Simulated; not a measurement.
# O3PbTi, a composed functional: a self-consistent calculation at fixed positions

Program: an electronic-structure code (development build), plane waves with its own PAW datasets. The cell is strained, with displaced atoms. It was generated, and needn't be a real material.

## Input

Lengths are in Å, energies in eV and positions fractional. Keys for the starting density, mixing and convergence are left out.

```yaml
crystal:
  lattice:
    - [3.91609751, -0.01856455, 0.01305768]
    - [-0.01856455, 3.99553661, -0.09613287]
    - [0.01382999, -0.10181874, 4.30624158]
  atoms:
    - { symbol: O, position: [0.49300026, 0.98795522, 0.61732444] }
    - { symbol: O, position: [0.9926268, 0.51605199, 0.59434603] }
    - { symbol: O, position: [0.49024838, 0.50083702, 0.12094911] }
    - { symbol: Pb, position: [0.00768438, 0.99953564, 0.00189067] }
    - { symbol: Ti, position: [0.49347295, 0.49587909, 0.54935193], spin: 1.0 }
kpoints:
  mp_grid: { grid: [3, 3, 3], shift: [0, 0, 0] }
magnetization:
  spin_polarized: true
scf:
  occupations: { method: fermi_dirac, width: 0.0807 }
hamiltonian:
  pseudopotentials: { kind: paw }
  xc:
    exchange: pbe
    correlation: pbe
    exx: { coeff: 0.364, omega: 0.1 }
basis:
  ecutwfc: 420
```

## Result

The hybrid ran on the mesh above. Its free energy and density were then corrected to a 5×5×4 mesh, by adding the change that a PBE run showed between the two meshes.

- Free energy: -16115.9044 eV per cell, -3223.1809 eV per atom (its zero depends on the PAW datasets)
- Valence electrons: 44
- k-points at the start of the run: 14
- Spin: collinear, with every site's spin moment under 0.01 μB

Electrons near each atom are the smooth valence density's integral over a sphere (radii in Å: O 0.95, Pb 1.40, Ti 1.40). The spheres may overlap, only waves up to 11 Å⁻¹ are summed, and the values aren't ionic charges.

| Atom | Electrons |
|---|---|
| O 1 | 5.73 |
| O 2 | 5.75 |
| O 3 | 5.69 |
| Pb 4 | 11.73 |
| Ti 5 | 11.58 |

Long-wave Fourier components of the smooth valence density, as the integral over the cell of the density times exp(-iG·r), in electrons:

| h k l | d, Å | Re | Im |
|---|---|---|---|
| 0 0 1 | 4.303 | -3.09 | 5.39 |
| 0 1 0 | 3.992 | -4.27 | 0.76 |
| 1 0 0 | 3.916 | -4.27 | -1.08 |
| 0 1 -1 | 2.998 | 11.7 | -1.88 |
| 1 0 1 | 2.905 | 10.0 | 0.09 |
| 1 0 -1 | 2.887 | 10.2 | -0.67 |
| 0 1 1 | 2.859 | 10.4 | 0.96 |
| 1 -1 0 | 2.808 | 9.27 | -0.44 |
| 1 1 0 | 2.783 | 9.17 | 0.08 |
| 1 -1 1 | 2.394 | 9.24 | -5.43 |
| 1 1 -1 | 2.368 | 8.54 | 5.25 |
| 1 -1 -1 | 2.312 | 8.09 | 5.57 |
| 1 1 1 | 2.307 | 8.65 | -5.68 |
| 0 0 2 | 2.151 | 10.8 | -13.0 |

This state isn't known to be the ground state. A hybrid can settle in a wrong state on a partly filled d or f shell, so these values are doubtful.
